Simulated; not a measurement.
# Sb2CdBi, PBE: a self-consistent calculation at fixed positions

Program: an electronic-structure code (development build), plane waves with its own PAW datasets. The cell is a known structure type with other elements put in, then strained and with its atoms displaced. It was generated, and needn't be a real material.

## Input

Lengths are in Å, energies in eV and positions fractional. Keys for the starting density, mixing and convergence are left out.

```yaml
crystal:
  lattice:
    - [0.014274, 3.869675, 3.858193]
    - [3.897439, 0.031932, 3.840536]
    - [3.907885, 3.862463, 0.021486]
  atoms:
    - { symbol: Sb, position: [0.448524, 0.47693, 0.580511] }
    - { symbol: Cd, position: [0.721328, 0.774604, 0.718516] }
    - { symbol: Bi, position: [0.949833, 0.076263, 0.028629] }
    - { symbol: Sb, position: [0.279512, 0.279908, 0.227566] }
kpoints:
  mp_grid: { grid: [4, 4, 4], shift: [0.0, 0.0, 0.0] }
magnetization:
  spin_polarized: false
scf:
  occupations: { method: fermi_dirac }
  lower_state_search: "off"
hamiltonian:
  pseudopotentials: { kind: paw }
  xc: pbe
basis:
  ecutwfc: 420
```

## Result

- Free energy: -33619.0836 eV per cell, -8404.7709 eV per atom (its zero depends on the PAW datasets)
- Energy extrapolated to zero smearing: -33619.0464 eV per cell
- Valence electrons: 65
- k-points at the start of the run: 36
- Spin: not polarised

Electrons near each atom are the smooth valence density's integral over a sphere (radii in Å: Sb 1.40, Cd 1.40, Bi 1.40). The spheres may overlap, only waves up to 11 Å⁻¹ are summed, and the values aren't ionic charges.

| Atom | Electrons |
|---|---|
| Sb 1 | 12.97 |
| Cd 2 | 18.65 |
| Bi 3 | 12.77 |
| Sb 4 | 12.99 |

Long-wave Fourier components of the smooth valence density, as its integral over the cell times exp(-iG·r), in electrons:

| h k l | d, Å | Re | Im |
|---|---|---|---|
| 1 1 1 | 4.485 | 5.08 | -8.11 |
| 1 0 0 | 4.463 | -5.56 | 4.63 |
| 0 0 1 | 4.451 | -0.96 | 8.36 |
| 0 1 0 | 4.435 | -1.29 | -1.66 |
| 0 1 1 | 3.896 | -8.34 | -10.0 |
| 1 0 1 | 3.850 | -4.76 | -5.82 |
| 1 1 0 | 3.838 | -6.13 | 6.61 |
| 1 1 2 | 2.747 | 32.8 | -3.36 |
| 1 2 1 | 2.735 | 32.8 | -6.74 |
| 1 0 -1 | 2.733 | 32.0 | 6.51 |
| 2 1 1 | 2.732 | 33.9 | 3.73 |
| 1 -1 0 | 2.730 | 32.9 | 10.6 |
| 0 1 -1 | 2.704 | 32.3 | -4.08 |
| 1 2 2 | 2.350 | -8.20 | 1.77 |

This state isn't known to be the ground state.
